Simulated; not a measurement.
# Se4CuAl2, r2SCAN: a self-consistent calculation at fixed positions

Program: an electronic-structure code (development build), plane waves with its own PAW datasets. The cell is a crystal's, with a point defect. It was generated, and needn't be a real material.

## Input

Lengths are in Å, energies in eV and positions fractional. Keys for the starting density, mixing and convergence are left out.

```yaml
crystal:
  lattice:
    - [0.012673, 5.759192, -0.032589]
    - [5.59681, 0.012673, 0.024057]
    - [2.781353, 2.917617, -5.577503]
  atoms:
    - { symbol: Se, position: [0.368632, 0.389168, 0.75325] }
    - { symbol: Se, position: [0.612083, 0.117349, 0.250862] }
    - { symbol: Se, position: [0.873329, 0.867295, 0.747803] }
    - { symbol: Se, position: [0.131881, 0.621007, 0.253308] }
    - { symbol: Cu, position: [0.995338, 0.996161, 0.00474] }
    - { symbol: Al, position: [0.498663, 0.50374, 0.003257] }
    - { symbol: Al, position: [0.257312, 0.760405, 0.493055] }
kpoints:
  mp_grid: { grid: [4, 4, 3], shift: [0.0, 0.0, 0.0] }
magnetization:
  spin_polarized: false
scf:
  occupations: { method: fermi_dirac }
  lower_state_search: "off"
hamiltonian:
  pseudopotentials: { kind: paw }
  xc: r2scan
basis:
  ecutwfc: 500
```

## Result

- Free energy: -29629.5631 eV per cell, -4232.7947 eV per atom (its zero depends on the PAW datasets)
- Energy extrapolated to zero smearing: -29629.4690 eV per cell
- Valence electrons: 89
- k-points at the start of the run: 26
- Spin: not polarised

Electrons near each atom are the smooth valence density's integral over a sphere (radii in Å: Se 1.40, Cu 1.40, Al 1.40). The spheres may overlap, only waves up to 11 Å⁻¹ are summed, and the values aren't ionic charges.

| Atom | Electrons |
|---|---|
| Se 1 | 15.09 |
| Se 2 | 15.14 |
| Se 3 | 15.10 |
| Se 4 | 15.12 |
| Cu 5 | 18.38 |
| Al 6 | 2.16 |
| Al 7 | 2.23 |

Long-wave Fourier components of the smooth valence density, as its integral over the cell times exp(-iG·r), in electrons:

| h k l | d, Å | Re | Im |
|---|---|---|---|
| 0 0 1 | 5.573 | 17.0 | -0.61 |
| 1 0 1 | 5.140 | 14.1 | 2.83 |
| 1 0 0 | 5.093 | 14.6 | -2.54 |
| 0 1 0 | 5.019 | 14.5 | 3.52 |
| 0 1 1 | 4.984 | 14.1 | -3.47 |
| 1 1 1 | 4.023 | 16.0 | 1.45 |
| 1 -1 0 | 4.005 | 15.9 | 1.71 |
| 1 -1 1 | 3.274 | 16.0 | 45.6 |
| 1 1 2 | 3.264 | 16.9 | -45.9 |
| 1 1 0 | 3.259 | 14.8 | 46.6 |
| 1 -1 -1 | 3.231 | 17.1 | -45.0 |
| 1 0 2 | 3.138 | 15.9 | 0.09 |
| 0 1 -1 | 3.107 | 15.0 | 1.31 |
| 1 0 -1 | 3.106 | 14.7 | -0.15 |

This state isn't known to be the ground state.
